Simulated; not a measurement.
# Ru2As4, PBE: a self-consistent calculation at fixed positions

Program: an electronic-structure code (development build), plane waves with its own PAW datasets. The cell is strained, with displaced atoms. It was generated, and needn't be a real material.

## Input

Lengths are in Å, energies in eV and positions fractional. Keys for the starting density, mixing and convergence are left out.

```yaml
crystal:
  lattice:
    - [5.586349, 0.025953, 0.086842]
    - [0.029565, 6.289934, -0.028753]
    - [0.047493, -0.013804, 3.054119]
  atoms:
    - { symbol: Ru, position: [0.002136, 0.044836, 0.93013] }
    - { symbol: Ru, position: [0.483294, 0.505743, 0.405256] }
    - { symbol: As, position: [0.151858, 0.33883, 0.90866] }
    - { symbol: As, position: [0.818602, 0.602139, 0.119671] }
    - { symbol: As, position: [0.705855, 0.143839, 0.52949] }
    - { symbol: As, position: [0.346412, 0.862213, 0.521486] }
kpoints:
  mp_grid: { grid: [3, 3, 6], shift: [0.0, 0.0, 0.0] }
magnetization:
  spin_polarized: false
scf:
  occupations: { method: fermi_dirac }
  lower_state_search: "off"
hamiltonian:
  pseudopotentials: { kind: paw }
  xc: pbe
basis:
  ecutwfc: 420
```

## Result

- Free energy: -31180.6202 eV per cell, -5196.7700 eV per atom (its zero depends on the PAW datasets)
- Energy extrapolated to zero smearing: -31180.5830 eV per cell
- Valence electrons: 92
- k-points at the start of the run: 28
- Spin: not polarised

Electrons near each atom are the smooth valence density's integral over a sphere (radii in Å: Ru 1.40, As 1.40). The spheres may overlap, only waves up to 11 Å⁻¹ are summed, and the values aren't ionic charges.

| Atom | Electrons |
|---|---|
| Ru 1 | 15.84 |
| Ru 2 | 15.47 |
| As 3 | 14.72 |
| As 4 | 14.32 |
| As 5 | 14.42 |
| As 6 | 14.06 |

Long-wave Fourier components of the smooth valence density, as its integral over the cell times exp(-iG·r), in electrons:

| h k l | d, Å | Re | Im |
|---|---|---|---|
| 0 1 0 | 6.290 | -1.41 | -7.10 |
| 1 0 0 | 5.584 | 2.06 | 1.43 |
| 1 1 0 | 4.196 | 11.5 | -11.0 |
| 1 -1 0 | 4.156 | 8.00 | 7.65 |
| 0 2 0 | 3.145 | 12.8 | -6.75 |
| 0 0 1 | 3.053 | -3.30 | 0.47 |
| 2 0 0 | 2.792 | -2.97 | 3.67 |
| 0 1 -1 | 2.757 | -16.4 | -18.1 |
| 1 2 0 | 2.751 | 30.2 | -1.91 |
| 0 1 1 | 2.736 | 3.37 | 8.00 |
| 1 -2 0 | 2.729 | -32.3 | 9.70 |
| 1 0 1 | 2.715 | 39.4 | 7.02 |
| 1 0 -1 | 2.644 | 21.0 | -8.34 |
| 2 1 0 | 2.561 | -22.0 | 0.31 |

This state isn't known to be the ground state.
